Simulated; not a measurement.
# Br4B2Al2, r2SCAN: a self-consistent calculation at fixed positions

Program: an electronic-structure code (development build), plane waves with its own PAW datasets. The cell is a known structure type with other elements put in, then strained and with its atoms displaced. It was generated, and needn't be a real material.

## Input

Lengths are in Å, energies in eV and positions fractional. Keys for the starting density, mixing and convergence are left out.

```yaml
crystal:
  lattice:
    - [5.213712, -0.021075, -0.036921]
    - [-0.021342, 5.11115, 0.015749]
    - [-0.036912, 0.015548, 5.052956]
  atoms:
    - { symbol: Br, position: [0.489171, 0.236303, 0.248488] }
    - { symbol: Br, position: [0.502125, 0.743203, 0.778018] }
    - { symbol: B, position: [0.963125, 0.720093, 0.253055] }
    - { symbol: B, position: [0.996877, 0.257731, 0.737947] }
    - { symbol: Al, position: [0.26265, 0.022271, 0.002388] }
    - { symbol: Al, position: [0.746968, 0.975351, 0.478959] }
    - { symbol: Br, position: [0.723454, 0.49503, 0.940986] }
    - { symbol: Br, position: [0.226091, 0.500092, 0.472341] }
kpoints:
  mp_grid: { grid: [4, 4, 4], shift: [0.0, 0.5, 0.0] }
magnetization:
  spin_polarized: false
scf:
  occupations: { method: fermi_dirac }
  lower_state_search: "off"
hamiltonian:
  pseudopotentials: { kind: paw }
  xc: r2scan
basis:
  ecutwfc: 500
```

## Result

- Free energy: -12546.7806 eV per cell, -1568.3476 eV per atom (its zero depends on the PAW datasets)
- Energy extrapolated to zero smearing: -12546.7338 eV per cell
- Valence electrons: 40
- k-points at the start of the run: 32
- Spin: not polarised

Electrons near each atom are the smooth valence density's integral over a sphere (radii in Å: Br 1.40, B 1.15, Al 1.40). The spheres may overlap, only waves up to 11 Å⁻¹ are summed, and the values aren't ionic charges.

| Atom | Electrons |
|---|---|
| Br 1 | 6.92 |
| Br 2 | 7.20 |
| B 3 | 2.64 |
| B 4 | 2.62 |
| Al 5 | 2.79 |
| Al 6 | 2.57 |
| Br 7 | 7.07 |
| Br 8 | 6.63 |

Long-wave Fourier components of the smooth valence density, as its integral over the cell times exp(-iG·r), in electrons:

| h k l | d, Å | Re | Im |
|---|---|---|---|
| 1 0 0 | 5.213 | -5.69 | 0.23 |
| 0 1 0 | 5.111 | -6.90 | -0.19 |
| 0 0 1 | 5.053 | 0.45 | 0.61 |
| 1 -1 0 | 3.665 | 0.30 | -0.09 |
| 1 0 -1 | 3.654 | -0.31 | 5.36 |
| 1 1 0 | 3.635 | -1.35 | -0.07 |
| 0 1 1 | 3.604 | -3.51 | -0.76 |
| 1 0 1 | 3.602 | -3.72 | 4.94 |
| 0 1 -1 | 3.582 | 3.96 | 1.32 |
| 1 -1 -1 | 2.987 | 7.48 | -6.00 |
| 1 1 -1 | 2.959 | -8.70 | -7.73 |
| 1 -1 1 | 2.946 | -5.89 | -5.44 |
| 1 1 1 | 2.943 | 10.3 | -4.98 |
| 2 0 0 | 2.607 | 1.62 | -0.57 |

This state isn't known to be the ground state.
